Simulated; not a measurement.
# TaCOS, BLYP: a self-consistent calculation at fixed positions

Program: an electronic-structure code (development build), plane waves with its own PAW datasets. The system is an isolated atom, molecule or cluster in a periodic box.

## Input

Lengths are in Å, energies in eV and positions fractional. Keys for the starting density, mixing and convergence are left out.

```yaml
crystal:
  lattice:
    - [10.655356, 0.0, 0.0]
    - [0.0, 12.347614, 0.0]
    - [0.0, 0.0, 8.736836]
  atoms:
    - { symbol: Ta, position: [0.588379074, 0.615787229, 0.530712315] }
    - { symbol: C, position: [0.611808582, 0.421519458, 0.505099512] }
    - { symbol: O, position: [0.615208594, 0.332055215, 0.494286539] }
    - { symbol: S, position: [0.384791406, 0.667944785, 0.469287685] }
kpoints:
  mp_grid: { grid: [1, 1, 1], shift: [0.0, 0.0, 0.0] }
magnetization:
  spin_polarized: false
scf:
  occupations: { method: fermi_dirac, width: 0.0897 }
  lower_state_search: "off"
hamiltonian:
  pseudopotentials: { kind: paw }
  xc: blyp
basis:
  ecutwfc: 420
```

## Result

- Free energy: -11678.9398 eV per cell, -2919.7350 eV per atom (its zero depends on the PAW datasets)
- Energy extrapolated to zero smearing: -11678.8304 eV per cell
- Valence electrons: 29
- k-points at the start of the run: 1
- Spin: not polarised

Electrons near each atom are the smooth valence density's integral over a sphere (radii in Å: Ta 1.40, C 1.06, O 0.95, S 1.32). The spheres may overlap, only waves up to 11 Å⁻¹ are summed, and the values aren't ionic charges.

| Atom | Electrons |
|---|---|
| Ta 1 | 10.84 |
| C 2 | 4.95 |
| O 3 | 6.03 |
| S 4 | 5.15 |

Long-wave Fourier components of the smooth valence density, as its integral over the cell times exp(-iG·r), in electrons:

| h k l | d, Å | Re | Im |
|---|---|---|---|
| 0 1 0 | 12.348 | -18.2 | 6.34 |
| 1 0 0 | 10.655 | -21.9 | 8.70 |
| 0 0 1 | 8.737 | -26.2 | 1.02 |
| 1 1 0 | 8.067 | 17.5 | -11.6 |
| 1 -1 0 | 8.067 | 10.3 | -1.46 |
| 0 1 1 | 7.132 | 15.9 | -6.19 |
| 0 1 -1 | 7.132 | 17.1 | -4.09 |
| 1 0 1 | 6.756 | 18.2 | -9.10 |
| 1 0 -1 | 6.756 | 21.4 | -7.19 |
| 0 2 0 | 6.174 | -2.36 | -7.30 |
| 1 1 1 | 5.927 | -14.4 | 9.90 |
| 1 1 -1 | 5.927 | -17.7 | 10.6 |
| 1 -1 1 | 5.927 | -8.74 | 4.09 |
| 1 -1 -1 | 5.927 | -9.62 | -0.30 |

This state isn't known to be the ground state.
